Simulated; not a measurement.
# Ta4Se7Ge2, a composed functional: a self-consistent calculation at fixed positions

Program: an electronic-structure code (development build), plane waves with its own PAW datasets. The cell is a crystal's, with a point defect. It was generated, and needn't be a real material.

## Input

Lengths are in Å, energies in eV and positions fractional. Keys for the starting density, mixing and convergence are left out.

```yaml
crystal:
  lattice:
    - [6.572412, 0.094597, 0.054941]
    - [0.095829, 6.757825, 0.040569]
    - [-2.402538, 0.010423, 7.285309]
  atoms:
    - { symbol: Ta, position: [0.725868, 0.222522, 0.057959] }
    - { symbol: Ta, position: [0.276426, 0.716836, 0.950972] }
    - { symbol: Ta, position: [0.757122, 0.211385, 0.56778] }
    - { symbol: Ta, position: [0.240762, 0.71113, 0.425267] }
    - { symbol: Se, position: [0.087095, 0.27359, 0.381193] }
    - { symbol: Se, position: [0.9221, 0.779844, 0.622435] }
    - { symbol: Se, position: [0.912739, 0.78837, 0.089287] }
    - { symbol: Se, position: [0.517688, 0.489639, 0.260867] }
    - { symbol: Se, position: [0.48361, 0.981712, 0.738921] }
    - { symbol: Ge, position: [0.275081, 0.248819, 0.195147] }
    - { symbol: Ge, position: [0.722522, 0.748251, 0.797812] }
    - { symbol: Se, position: [0.473107, 0.974938, 0.260199] }
    - { symbol: Se, position: [0.520216, 0.487028, 0.74884] }
kpoints:
  mp_grid: { grid: [3, 3, 3], shift: [0.0, 0.0, 0.0] }
magnetization:
  spin_polarized: false
scf:
  occupations: { method: methfessel_paxton, width: 0.1251 }
  lower_state_search: "off"
hamiltonian:
  pseudopotentials: { kind: paw }
  xc: { exchange: r2scan, correlation: pbe }
basis:
  ecutwfc: 500
```

## Result

- Free energy: -86704.9105 eV per cell, -6669.6085 eV per atom (its zero depends on the PAW datasets)
- Energy extrapolated to zero smearing: -86704.9117 eV per cell
- Valence electrons: 192
- k-points at the start of the run: 14
- Spin: not polarised

Electrons near each atom are the smooth valence density's integral over a sphere (radii in Å: Ta 1.40, Se 1.40, Ge 1.40). The spheres may overlap, only waves up to 11 Å⁻¹ are summed, and the values aren't ionic charges.

| Atom | Electrons |
|---|---|
| Ta 1 | 10.68 |
| Ta 2 | 10.73 |
| Ta 3 | 10.68 |
| Ta 4 | 10.73 |
| Se 5 | 15.23 |
| Se 6 | 15.25 |
| Se 7 | 15.17 |
| Se 8 | 15.21 |
| Se 9 | 15.28 |
| Ge 10 | 13.49 |
| Ge 11 | 13.90 |
| Se 12 | 15.22 |
| Se 13 | 15.23 |

Long-wave Fourier components of the smooth valence density, as its integral over the cell times exp(-iG·r), in electrons:

| h k l | d, Å | Re | Im |
|---|---|---|---|
| 0 0 1 | 7.305 | -2.89 | -8.52 |
| 0 1 0 | 6.755 | 3.46 | 15.8 |
| 1 0 0 | 6.257 | -26.2 | 6.25 |
| 1 0 -1 | 5.687 | 22.1 | 12.4 |
| 0 1 1 | 4.989 | -30.0 | 13.2 |
| 0 1 -1 | 4.930 | 32.4 | 8.88 |
| 1 1 0 | 4.663 | -2.29 | 14.4 |
| 1 -1 0 | 4.521 | 9.57 | -4.62 |
| 1 1 -1 | 4.391 | 5.36 | 4.32 |
| 1 -1 -1 | 4.311 | -0.20 | -8.17 |
| 1 0 1 | 4.165 | -37.7 | -0.24 |
| 1 0 -2 | 3.682 | 27.7 | 13.1 |
| 0 0 2 | 3.652 | -36.2 | -10.6 |
| 1 1 1 | 3.589 | -4.94 | 11.7 |

This state isn't known to be the ground state.
